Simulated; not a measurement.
# Cl2Zr2, PBE: a self-consistent calculation at fixed positions

Program: an electronic-structure code (development build), plane waves with its own PAW datasets. The cell matches entry 1530903 of the Crystallography Open Database, at 0.996 times its volume per atom.

## Input

Lengths are in Å, energies in eV and positions fractional. Keys for the starting density, mixing and convergence are left out.

```yaml
crystal:
  lattice:
    - [1.702775, 2.949287, 0.0]
    - [-1.702775, 2.949287, 0.0]
    - [0.0, -1.966191, 8.875074]
  atoms:
    - { symbol: Cl, position: [0.3708, 0.3708, 0.1124] }
    - { symbol: Cl, position: [0.6292, 0.6292, 0.8876] }
    - { symbol: Zr, position: [0.1276, 0.1276, 0.3828] }
    - { symbol: Zr, position: [0.8724, 0.8724, 0.6172] }
kpoints:
  mp_grid: { grid: [6, 6, 2], shift: [0.5, 0.5, 0.0] }
magnetization:
  spin_polarized: false
scf:
  occupations: { method: fermi_dirac }
  lower_state_search: "off"
hamiltonian:
  pseudopotentials: { kind: paw }
  xc: pbe
basis:
  ecutwfc: 420
```

## Result

- Free energy: -10528.6275 eV per cell, -2632.1569 eV per atom (its zero depends on the PAW datasets)
- Energy extrapolated to zero smearing: -10528.6109 eV per cell
- Valence electrons: 38
- k-points at the start of the run: 24
- Spin: not polarised

Electrons near each atom are the smooth valence density's integral over a sphere (radii in Å: Cl 1.28, Zr 1.40). The spheres may overlap, only waves up to 11 Å⁻¹ are summed, and the values aren't ionic charges.

| Atom | Electrons |
|---|---|
| Cl 1 | 6.12 |
| Cl 2 | 6.12 |
| Zr 3 | 9.98 |
| Zr 4 | 9.98 |

Long-wave Fourier components of the smooth valence density, as its integral over the cell times exp(-iG·r), in electrons:

| h k l | d, Å | Re | Im |
|---|---|---|---|
| 0 0 1 | 8.875 | -6.24 | 0.00 |
| 0 0 2 | 4.438 | 3.53 | 0.00 |
| 0 0 3 | 2.958 | 2.83 | 0.00 |
| 1 0 0 | 2.931 | 3.31 | 0.00 |
| 1 1 -1 | 2.931 | 3.31 | 0.00 |
| 0 1 0 | 2.931 | 3.31 | 0.00 |
| 1 0 -1 | 2.880 | -0.77 | 0.00 |
| 1 1 0 | 2.880 | -0.77 | 0.00 |
| 0 1 -1 | 2.880 | -0.77 | 0.00 |
| 1 0 1 | 2.696 | -16.0 | 0.00 |
| 1 1 -2 | 2.696 | -16.0 | 0.00 |
| 0 1 1 | 2.696 | -16.0 | 0.00 |
| 1 0 -2 | 2.580 | -2.79 | 0.00 |
| 1 1 1 | 2.580 | -2.79 | 0.00 |

This state isn't known to be the ground state.
